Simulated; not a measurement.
# Yb2N4H8, PBE: a self-consistent calculation at fixed positions

Program: an electronic-structure code (development build), plane waves with its own PAW datasets. The cell matches entry 4347867 of the Crystallography Open Database, at 1.029 times its volume per atom.

## Input

Lengths are in Å, energies in eV and positions fractional. Keys for the starting density, mixing and convergence are left out.

```yaml
crystal:
  lattice:
    - [0.0, 5.246165, 0.0]
    - [5.246165, 0.0, 0.0]
    - [2.623083, 2.623083, -5.256736]
  atoms:
    - { symbol: Yb, position: [0.0, 0.0, 0.0] }
    - { symbol: Yb, position: [0.75, 0.25, 0.5] }
    - { symbol: "N", position: [0.2481, 0.2481, 0.5038] }
    - { symbol: "N", position: [0.9981, 0.4981, 0.0038] }
    - { symbol: "N", position: [0.5019, 0.0019, 0.9962] }
    - { symbol: "N", position: [0.7519, 0.7519, 0.4962] }
    - { symbol: H, position: [0.3079, 0.46489, 0.3842] }
    - { symbol: H, position: [0.21489, 0.5579, 0.8842] }
    - { symbol: H, position: [0.3079, 0.15091, 0.3842] }
    - { symbol: H, position: [0.90091, 0.5579, 0.8842] }
    - { symbol: H, position: [0.4421, 0.09909, 0.1158] }
    - { symbol: H, position: [0.53511, 0.6921, 0.6158] }
    - { symbol: H, position: [0.4421, 0.78511, 0.1158] }
    - { symbol: H, position: [0.84909, 0.6921, 0.6158] }
kpoints:
  mp_grid: { grid: [4, 4, 4], shift: [0.0, 0.0, 0.0] }
magnetization:
  spin_polarized: false
scf:
  occupations: { method: gaussian, width: 0.101 }
  lower_state_search: "off"
hamiltonian:
  pseudopotentials: { kind: paw }
  xc: pbe
basis:
  ecutwfc: 420
```

## Result

- Free energy: -29260.3541 eV per cell, -2090.0253 eV per atom (its zero depends on the PAW datasets)
- Energy extrapolated to zero smearing: -29260.3358 eV per cell
- Valence electrons: 76
- k-points at the start of the run: 13
- Spin: not polarised

Electrons near each atom are the smooth valence density's integral over a sphere (radii in Å: Yb 1.40, N 1.02, H 0.66). The spheres may overlap, only waves up to 11 Å⁻¹ are summed, and the values aren't ionic charges.

| Atom | Electrons |
|---|---|
| Yb 1 | 22.04 |
| Yb 2 | 22.04 |
| N 3 | 5.21 |
| N 4 | 5.21 |
| N 5 | 5.21 |
| N 6 | 5.21 |
| H 7 | 0.94 |
| H 8 | 0.94 |
| H 9 | 0.94 |
| H 10 | 0.94 |
| H 11 | 0.94 |
| H 12 | 0.94 |
| H 13 | 0.94 |
| H 14 | 0.94 |

Long-wave Fourier components of the smooth valence density, as its integral over the cell times exp(-iG·r), in electrons:

| h k l | d, Å | Re | Im |
|---|---|---|---|
| 0 1 1 | 4.694 | 18.8 | 18.8 |
| 1 0 1 | 4.694 | 18.8 | -18.8 |
| 0 1 0 | 4.694 | 18.8 | -18.8 |
| 1 0 0 | 4.694 | 18.8 | 18.8 |
| 1 1 2 | 3.031 | 17.1 | 0.00 |
| 1 -1 1 | 3.031 | 17.1 | 0.00 |
| 1 1 0 | 3.031 | 17.1 | 0.00 |
| 1 -1 -1 | 3.031 | 17.1 | 0.00 |
| 0 1 2 | 2.914 | 17.3 | -17.3 |
| 0 1 -1 | 2.914 | 17.3 | 17.3 |
| 1 0 2 | 2.914 | 17.3 | 17.3 |
| 1 0 -1 | 2.914 | 17.3 | -17.3 |
| 0 0 2 | 2.628 | 43.4 | 0.00 |
| 0 2 1 | 2.623 | 44.1 | 0.00 |

This state isn't known to be the ground state.
